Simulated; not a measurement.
# Sb3As2S4, a composed functional: a self-consistent calculation at fixed positions

Program: an electronic-structure code (development build), plane waves with its own PAW datasets. The cell is a crystal's, with a point defect. It was generated, and needn't be a real material.

## Input

Lengths are in Å, energies in eV and positions fractional. Keys for the starting density, mixing and convergence are left out.

```yaml
crystal:
  lattice:
    - [-0.007941, 4.101184, -0.015953]
    - [5.529174, -2.061373, -0.082086]
    - [0.136837, 2.096207, -11.760913]
  atoms:
    - { symbol: Sb, position: [0.97721, 0.749703, 0.82762] }
    - { symbol: Sb, position: [0.791051, 0.231238, 0.606957] }
    - { symbol: Sb, position: [0.168289, 0.768356, 0.409188] }
    - { symbol: As, position: [0.407629, 0.791351, 0.98333] }
    - { symbol: As, position: [0.610202, 0.213551, 0.020583] }
    - { symbol: S, position: [0.218828, 0.193693, 0.76367] }
    - { symbol: S, position: [0.764794, 0.796843, 0.23904] }
    - { symbol: S, position: [0.564169, 0.771516, 0.590433] }
    - { symbol: S, position: [0.404835, 0.221263, 0.412002] }
kpoints:
  mp_grid: { grid: [3, 2, 1], shift: [0, 0, 0] }
magnetization:
  spin_polarized: false
scf:
  occupations: { method: fermi_dirac, width: 0.1228 }
hamiltonian:
  pseudopotentials: { kind: paw }
  xc: { exchange: pbe, correlation: pbe, exx: { coeff: 0.232 } }
total_charge: 1
basis:
  ecutwfc: 420
```

## Result

The hybrid ran on the mesh above. Its free energy and density were then corrected to a 5×3×2 mesh, by adding the change that a PBE run showed between the two meshes.

- Free energy: -32790.4435 eV per cell, -3643.3826 eV per atom (its zero depends on the PAW datasets)
- Valence electrons: 98
- k-points at the start of the run: 4
- Spin: not polarised

Electrons near each atom are the smooth valence density's integral over a sphere (radii in Å: Sb 1.40, As 1.40, S 1.32). The spheres may overlap, only waves up to 11 Å⁻¹ are summed, and the values aren't ionic charges.

| Atom | Electrons |
|---|---|
| Sb 1 | 12.83 |
| Sb 2 | 12.72 |
| Sb 3 | 12.70 |
| As 4 | 13.87 |
| As 5 | 13.48 |
| S 6 | 5.19 |
| S 7 | 4.90 |
| S 8 | 5.14 |
| S 9 | 5.09 |

Long-wave Fourier components of the smooth valence density, as its integral over the cell times exp(-iG·r), in electrons:

| h k l | d, Å | Re | Im |
|---|---|---|---|
| 0 0 1 | 11.749 | 3.46 | 13.4 |
| 0 0 2 | 5.874 | 21.2 | 9.09 |
| 0 1 0 | 5.524 | 13.6 | 12.4 |
| 0 1 1 | 5.054 | 6.85 | 5.19 |
| 0 1 -1 | 4.945 | -1.11 | 4.63 |
| 0 1 2 | 4.082 | -21.7 | -3.84 |
| 0 1 -2 | 3.969 | 30.4 | -4.05 |
| 0 0 3 | 3.916 | 16.2 | -2.66 |
| 1 -1 0 | 3.801 | -24.5 | -11.3 |
| 1 0 1 | 3.800 | -19.8 | 10.0 |
| 1 -1 1 | 3.798 | -4.09 | -2.07 |
| 1 0 0 | 3.779 | -5.41 | 2.82 |
| 1 0 2 | 3.471 | -0.71 | 8.73 |
| 1 -1 -1 | 3.458 | -3.15 | -1.72 |

This state isn't known to be the ground state.
